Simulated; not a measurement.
# SnMnF6, HSE06: a self-consistent calculation at fixed positions

Program: an electronic-structure code (development build), plane waves with its own PAW datasets. The cell matches entry 1537431 of the Crystallography Open Database, at 1.033 times its volume per atom.

## Input

Lengths are in Å, energies in eV and positions fractional. Keys for the starting density, mixing and convergence are left out.

```yaml
crystal:
  lattice:
    - [2.734794, 4.736795, 0.0]
    - [-2.734794, 4.736795, 0.0]
    - [0.0, -3.157863, 4.7639]
  atoms:
    - { symbol: Sn, position: [0.0, 0.0, 0.0] }
    - { symbol: Mn, position: [0.5, 0.5, 0.5] }
    - { symbol: F, position: [0.421, 0.809, 0.249] }
    - { symbol: F, position: [0.019, 0.421, 0.249] }
    - { symbol: F, position: [0.809, 0.019, 0.249] }
    - { symbol: F, position: [0.579, 0.191, 0.751] }
    - { symbol: F, position: [0.981, 0.579, 0.751] }
    - { symbol: F, position: [0.191, 0.981, 0.751] }
kpoints:
  mp_grid: { grid: [3, 3, 2], shift: [0, 0, 0] }
magnetization:
  spin_polarized: false
scf:
  occupations: { method: fermi_dirac }
hamiltonian:
  pseudopotentials: { kind: paw }
  xc: hse06
basis:
  ecutwfc: 420
```

## Result

The hybrid ran on the mesh above. Its free energy and density were then corrected to a 4×4×4 mesh, by adding the change that a PBE run showed between the two meshes.

- Free energy: -14771.1498 eV per cell, -1846.3937 eV per atom (its zero depends on the PAW datasets)
- Valence electrons: 71
- k-points at the start of the run: 10
- Spin: not polarised

Electrons near each atom are the smooth valence density's integral over a sphere (radii in Å: Sn 1.40, Mn 1.40, F 0.96). The spheres may overlap, only waves up to 11 Å⁻¹ are summed, and the values aren't ionic charges.

| Atom | Electrons |
|---|---|
| Sn 1 | 12.25 |
| Mn 2 | 13.30 |
| F 3 | 6.69 |
| F 4 | 6.69 |
| F 5 | 6.69 |
| F 6 | 6.69 |
| F 7 | 6.69 |
| F 8 | 6.69 |

Long-wave Fourier components of the smooth valence density, as its integral over the cell times exp(-iG·r), in electrons:

| h k l | d, Å | Re | Im |
|---|---|---|---|
| 0 0 1 | 4.764 | -1.57 | 0.00 |
| 0 1 0 | 4.496 | 4.22 | 0.00 |
| 1 0 0 | 4.496 | 4.22 | 0.00 |
| 1 1 -1 | 4.496 | 4.22 | 0.00 |
| 0 1 -1 | 3.948 | 16.9 | 0.00 |
| 1 0 -1 | 3.948 | 16.9 | 0.00 |
| 1 1 0 | 3.948 | 16.9 | 0.00 |
| 0 1 1 | 2.853 | 21.2 | 0.00 |
| 1 0 1 | 2.853 | 21.2 | 0.00 |
| 1 1 -2 | 2.853 | 21.2 | 0.00 |
| 1 2 -1 | 2.735 | 3.24 | 0.00 |
| 1 -1 0 | 2.735 | 3.24 | 0.00 |
| 2 1 -1 | 2.735 | 3.24 | 0.00 |
| 0 1 -2 | 2.447 | -7.01 | 0.00 |

This state isn't known to be the ground state.
